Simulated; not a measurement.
# B2La5N6, a composed functional: a self-consistent calculation at fixed positions

Program: an electronic-structure code (development build), plane waves with its own PAW datasets. The cell is strained, with displaced atoms. It was generated, and needn't be a real material.

## Input

Lengths are in Å, energies in eV and positions fractional. Keys for the starting density, mixing and convergence are left out.

```yaml
crystal:
  lattice:
    - [0.068216, 3.741583, -0.005368]
    - [6.397801, -1.754226, -0.022776]
    - [2.600857, 0.059224, -8.745544]
  atoms:
    - { symbol: B, position: [0.962143, 0.892903, 0.58216] }
    - { symbol: B, position: [0.060836, 0.109812, 0.420283] }
    - { symbol: La, position: [0.365023, 0.752589, 0.374879] }
    - { symbol: La, position: [0.620357, 0.256953, 0.622429] }
    - { symbol: La, position: [0.294587, 0.620043, 0.814901] }
    - { symbol: La, position: [0.709871, 0.382976, 0.191185] }
    - { symbol: "N", position: [0.008968, 0.04335, 0.257031] }
    - { symbol: "N", position: [0.963949, 0.951581, 0.742363] }
    - { symbol: "N", position: [0.364766, 0.694634, 0.074104] }
    - { symbol: "N", position: [0.621628, 0.311562, 0.927172] }
    - { symbol: La, position: [0.98662, 0.990547, 0.994254] }
    - { symbol: "N", position: [0.169598, 0.347502, 0.413353] }
    - { symbol: "N", position: [0.827287, 0.656039, 0.586851] }
kpoints:
  mp_grid: { grid: [5, 3, 2], shift: [0.0, 0.5, 0.5] }
magnetization:
  spin_polarized: false
scf:
  occupations: { method: fermi_dirac }
  lower_state_search: "off"
hamiltonian:
  pseudopotentials: { kind: paw }
  xc: { exchange: { rpw86: 0.24, b88: 0.76 }, correlation: pbesol }
basis:
  ecutwfc: 420
```

## Result

- Free energy: -34119.0208 eV per cell, -2624.5401 eV per atom (its zero depends on the PAW datasets)
- Energy extrapolated to zero smearing: -34118.9979 eV per cell
- Valence electrons: 91
- k-points at the start of the run: 15
- Spin: not polarised

Electrons near each atom are the smooth valence density's integral over a sphere (radii in Å: B 1.15, La 1.40, N 1.02). The spheres may overlap, only waves up to 11 Å⁻¹ are summed, and the values aren't ionic charges.

| Atom | Electrons |
|---|---|
| B 1 | 3.64 |
| B 2 | 3.57 |
| La 3 | 8.27 |
| La 4 | 8.26 |
| La 5 | 8.24 |
| La 6 | 8.23 |
| N 7 | 4.85 |
| N 8 | 4.92 |
| N 9 | 4.72 |
| N 10 | 4.68 |
| La 11 | 8.30 |
| N 12 | 5.00 |
| N 13 | 4.98 |

Long-wave Fourier components of the smooth valence density, as its integral over the cell times exp(-iG·r), in electrons:

| h k l | d, Å | Re | Im |
|---|---|---|---|
| 0 0 1 | 8.735 | -1.49 | 0.10 |
| 0 1 0 | 6.155 | 0.02 | 0.85 |
| 0 1 1 | 5.896 | -1.46 | 0.91 |
| 0 1 -1 | 4.462 | 4.04 | 0.61 |
| 0 0 2 | 4.368 | 0.45 | 0.74 |
| 0 1 2 | 4.176 | -1.37 | 0.53 |
| 1 0 0 | 3.613 | 4.45 | 0.37 |
| 1 -1 0 | 3.545 | 4.21 | -0.21 |
| 1 0 1 | 3.446 | -5.97 | 0.12 |
| 1 -1 -1 | 3.381 | -5.96 | -0.42 |
| 1 0 -1 | 3.240 | 1.52 | 0.61 |
| 0 2 1 | 3.207 | 11.7 | 0.14 |
| 1 -1 1 | 3.196 | 4.20 | 1.49 |
| 0 1 -2 | 3.158 | 0.28 | -0.15 |

This state isn't known to be the ground state.
